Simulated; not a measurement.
# B2Yb, a composed functional: a self-consistent calculation at fixed positions

Program: an electronic-structure code (development build), plane waves with its own PAW datasets. The cell is a known structure type with other elements put in, then strained and with its atoms displaced. It was generated, and needn't be a real material.

## Input

Lengths are in Å, energies in eV and positions fractional. Keys for the starting density, mixing and convergence are left out.

```yaml
crystal:
  lattice:
    - [1.682627, 2.893229, 0.037279]
    - [-1.55267, 2.818198, 0.025857]
    - [0.013141, 0.041935, 3.570769]
  atoms:
    - { symbol: B, position: [0.307933, 0.366191, 0.518717] }
    - { symbol: B, position: [0.631318, 0.695255, 0.43198] }
    - { symbol: Yb, position: [0.019029, 0.064466, 0.995833] }
kpoints:
  mp_grid: { grid: [6, 6, 5], shift: [0.5, 0.0, 0.5] }
magnetization:
  spin_polarized: false
scf:
  occupations: { method: fermi_dirac }
  lower_state_search: "off"
hamiltonian:
  pseudopotentials: { kind: paw }
  xc: { exchange: rpw86, correlation: lda }
basis:
  ecutwfc: 420
```

## Result

- Free energy: -14270.6091 eV per cell, -4756.8697 eV per atom (its zero depends on the PAW datasets)
- Energy extrapolated to zero smearing: -14270.5483 eV per cell
- Valence electrons: 30
- k-points at the start of the run: 90
- Spin: not polarised

Electrons near each atom are the smooth valence density's integral over a sphere (radii in Å: B 1.15, Yb 1.40). The spheres may overlap, only waves up to 11 Å⁻¹ are summed, and the values aren't ionic charges.

| Atom | Electrons |
|---|---|
| B 1 | 3.09 |
| B 2 | 3.13 |
| Yb 3 | 22.48 |

Long-wave Fourier components of the smooth valence density, as its integral over the cell times exp(-iG·r), in electrons:

| h k l | d, Å | Re | Im |
|---|---|---|---|
| 0 0 1 | 3.570 | 14.6 | -0.09 |
| 1 0 0 | 2.870 | 14.4 | -2.21 |
| 1 1 0 | 2.853 | 12.5 | -8.01 |
| 0 1 0 | 2.759 | 13.0 | -5.89 |
| 1 0 1 | 2.256 | 14.5 | -0.78 |
| 1 1 1 | 2.254 | 12.0 | -6.28 |
| 1 0 -1 | 2.218 | 13.4 | -1.89 |
| 1 1 -1 | 2.205 | 12.2 | -6.97 |
| 0 1 1 | 2.189 | 13.2 | -4.80 |
| 0 1 -1 | 2.177 | 12.0 | -5.51 |
| 0 0 2 | 1.785 | 10.7 | 0.69 |
| 2 1 0 | 1.673 | 7.87 | -5.58 |
| 1 -1 0 | 1.616 | 8.81 | 2.61 |
| 1 2 0 | 1.607 | 5.50 | -7.12 |

This state isn't known to be the ground state.
